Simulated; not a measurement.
# KCl12, revPBE: a self-consistent calculation at fixed positions

Program: an electronic-structure code (development build), plane waves with its own PAW datasets. The system is an isolated atom, molecule or cluster in a periodic box.

## Input

Lengths are in Å, energies in eV and positions fractional. Keys for the starting density, mixing and convergence are left out.

```yaml
crystal:
  lattice:
    - [16.323187, 0.0, 0.0]
    - [0.0, 15.607918, 0.0]
    - [0.0, 0.0, 16.554806]
  atoms:
    - { symbol: K, position: [0.501503018, 0.502984725, 0.504643995] }
    - { symbol: Cl, position: [0.307266736, 0.450176467, 0.440921487] }
    - { symbol: Cl, position: [0.421351067, 0.322184901, 0.58338144] }
    - { symbol: Cl, position: [0.478893972, 0.32134795, 0.382209326] }
    - { symbol: Cl, position: [0.445723258, 0.491860932, 0.697032242] }
    - { symbol: Cl, position: [0.337181643, 0.612313796, 0.556321955] }
    - { symbol: Cl, position: [0.533935707, 0.678622942, 0.610446093] }
    - { symbol: Cl, position: [0.554707217, 0.497046696, 0.302967758] }
    - { symbol: Cl, position: [0.587847637, 0.67865205, 0.426383357] }
    - { symbol: Cl, position: [0.388779903, 0.620040651, 0.371061729] }
    - { symbol: Cl, position: [0.658036839, 0.378290517, 0.430601462] }
    - { symbol: Cl, position: [0.692733264, 0.564966753, 0.554594264] }
    - { symbol: Cl, position: [0.601587945, 0.377092635, 0.635235342] }
kpoints:
  mp_grid: { grid: [1, 1, 1], shift: [0.0, 0.0, 0.0] }
magnetization:
  spin_polarized: true
scf:
  occupations: { method: fermi_dirac }
hamiltonian:
  pseudopotentials: { kind: paw }
  xc: revpbe
basis:
  ecutwfc: 420
```

## Result

- Free energy: -14521.7651 eV per cell, -1117.0589 eV per atom (its zero depends on the PAW datasets)
- Energy extrapolated to zero smearing: -14521.4794 eV per cell
- Valence electrons: 93
- k-points at the start of the run: 1
- Spin: collinear
- Total spin moment of the cell: about 11.0 μB

Electrons near each atom are the smooth valence density's integral over a sphere (radii in Å: K 1.40, Cl 1.28). The spheres may overlap, only waves up to 11 Å⁻¹ are summed, and the values aren't ionic charges. The spin moments are the program's own, from other spheres that don't overlap.

| Atom | Electrons | Spin moment, μB |
|---|---|---|
| K 1 | 7.81 | -0.01 |
| Cl 2 | 5.86 | 0.86 |
| Cl 3 | 5.86 | 0.86 |
| Cl 4 | 5.85 | 0.87 |
| Cl 5 | 5.87 | 0.85 |
| Cl 6 | 5.86 | 0.86 |
| Cl 7 | 5.86 | 0.85 |
| Cl 8 | 5.86 | 0.86 |
| Cl 9 | 5.86 | 0.86 |
| Cl 10 | 5.86 | 0.87 |
| Cl 11 | 5.86 | 0.86 |
| Cl 12 | 5.86 | 0.85 |
| Cl 13 | 5.86 | 0.86 |

Long-wave Fourier components of the smooth valence density, as its integral over the cell times exp(-iG·r), in electrons:

| h k l | d, Å | Re | Im |
|---|---|---|---|
| 0 0 1 | 16.555 | -70.1 | -0.13 |
| 1 0 0 | 16.323 | -69.6 | 0.57 |
| 0 1 0 | 15.608 | -66.8 | -0.08 |
| 1 0 1 | 11.623 | 50.3 | -0.68 |
| 1 0 -1 | 11.623 | 50.8 | -0.05 |
| 0 1 1 | 11.357 | 49.1 | -0.80 |
| 0 1 -1 | 11.357 | 49.7 | -1.09 |
| 1 1 0 | 11.281 | 49.5 | 1.21 |
| 1 -1 0 | 11.281 | 48.0 | -0.52 |
| 1 1 1 | 9.322 | -34.1 | -1.06 |
| 1 1 -1 | 9.322 | -34.2 | 0.49 |
| 1 -1 1 | 9.322 | -33.9 | 0.69 |
| 1 -1 -1 | 9.322 | -35.1 | -1.73 |
| 0 0 2 | 8.277 | 24.1 | 0.23 |

This state isn't known to be the ground state.
